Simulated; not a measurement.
# Si4As6Br2, a composed functional: a self-consistent calculation at fixed positions

Program: an electronic-structure code (development build), plane waves with its own PAW datasets. The cell is a known structure type with other elements put in, at an estimated volume. It was generated, and needn't be a real material.

## Input

Lengths are in Å, energies in eV and positions fractional. Keys for the starting density, mixing and convergence are left out.

```yaml
crystal:
  lattice:
    - [4.013634, 4.557117, 0.0]
    - [4.013634, -4.557117, 0.0]
    - [1.516152, 0.0, -7.587609]
  atoms:
    - { symbol: Si, position: [0.153, 0.847, 0.0] }
    - { symbol: Si, position: [0.847, 0.153, 0.5] }
    - { symbol: Si, position: [0.644, 0.36, 0.914] }
    - { symbol: Si, position: [0.36, 0.644, 0.414] }
    - { symbol: As, position: [0.168, 0.074, 0.683] }
    - { symbol: As, position: [0.074, 0.168, 0.183] }
    - { symbol: As, position: [0.032, 0.452, 0.961] }
    - { symbol: As, position: [0.452, 0.032, 0.461] }
    - { symbol: As, position: [0.417, 0.323, 0.243] }
    - { symbol: As, position: [0.323, 0.417, 0.743] }
    - { symbol: Br, position: [0.623, 0.883, 0.96] }
    - { symbol: Br, position: [0.883, 0.623, 0.46] }
kpoints:
  mp_grid: { grid: [3, 3, 3], shift: [0.0, 0.0, 0.5] }
magnetization:
  spin_polarized: false
scf:
  occupations: { method: fermi_dirac, width: 0.0153 }
  lower_state_search: "off"
hamiltonian:
  pseudopotentials: { kind: paw }
  xc: { exchange: { rpbe: 0.82, pbe: 0.18 }, correlation: pbe }
basis:
  ecutwfc: 420
```

## Result

- Free energy: -37290.2636 eV per cell, -3107.5220 eV per atom (its zero depends on the PAW datasets)
- Energy extrapolated to zero smearing: -37290.2601 eV per cell
- Valence electrons: 120
- k-points at the start of the run: 10
- Spin: not polarised

Electrons near each atom are the smooth valence density's integral over a sphere (radii in Å: Si 1.40, As 1.40, Br 1.40). The spheres may overlap, only waves up to 11 Å⁻¹ are summed, and the values aren't ionic charges.

| Atom | Electrons |
|---|---|
| Si 1 | 2.99 |
| Si 2 | 2.99 |
| Si 3 | 3.02 |
| Si 4 | 3.02 |
| As 5 | 14.24 |
| As 6 | 14.24 |
| As 7 | 14.36 |
| As 8 | 14.36 |
| As 9 | 14.26 |
| As 10 | 14.26 |
| Br 11 | 5.99 |
| Br 12 | 5.99 |

Long-wave Fourier components of the smooth valence density, as its integral over the cell times exp(-iG·r), in electrons:

| h k l | d, Å | Re | Im |
|---|---|---|---|
| 0 1 0 | 5.957 | 1.18 | -34.9 |
| 1 0 0 | 5.957 | 1.18 | -34.9 |
| 0 1 1 | 5.065 | -26.2 | -7.87 |
| 1 0 1 | 5.065 | 26.2 | 7.87 |
| 1 -1 0 | 4.557 | 16.3 | 0.00 |
| 0 1 -1 | 4.381 | -10.6 | 1.81 |
| 1 0 -1 | 4.381 | 10.6 | -1.81 |
| 1 1 0 | 3.936 | -24.5 | -2.12 |
| 1 -1 1 | 3.907 | -4.08 | 17.1 |
| 1 -1 -1 | 3.907 | 4.08 | 17.1 |
| 0 0 2 | 3.794 | -5.83 | -1.47 |
| 0 1 2 | 3.439 | -6.59 | 12.7 |
| 1 0 2 | 3.439 | -6.59 | 12.7 |
| 1 1 2 | 3.046 | -31.6 | -19.4 |

This state isn't known to be the ground state.
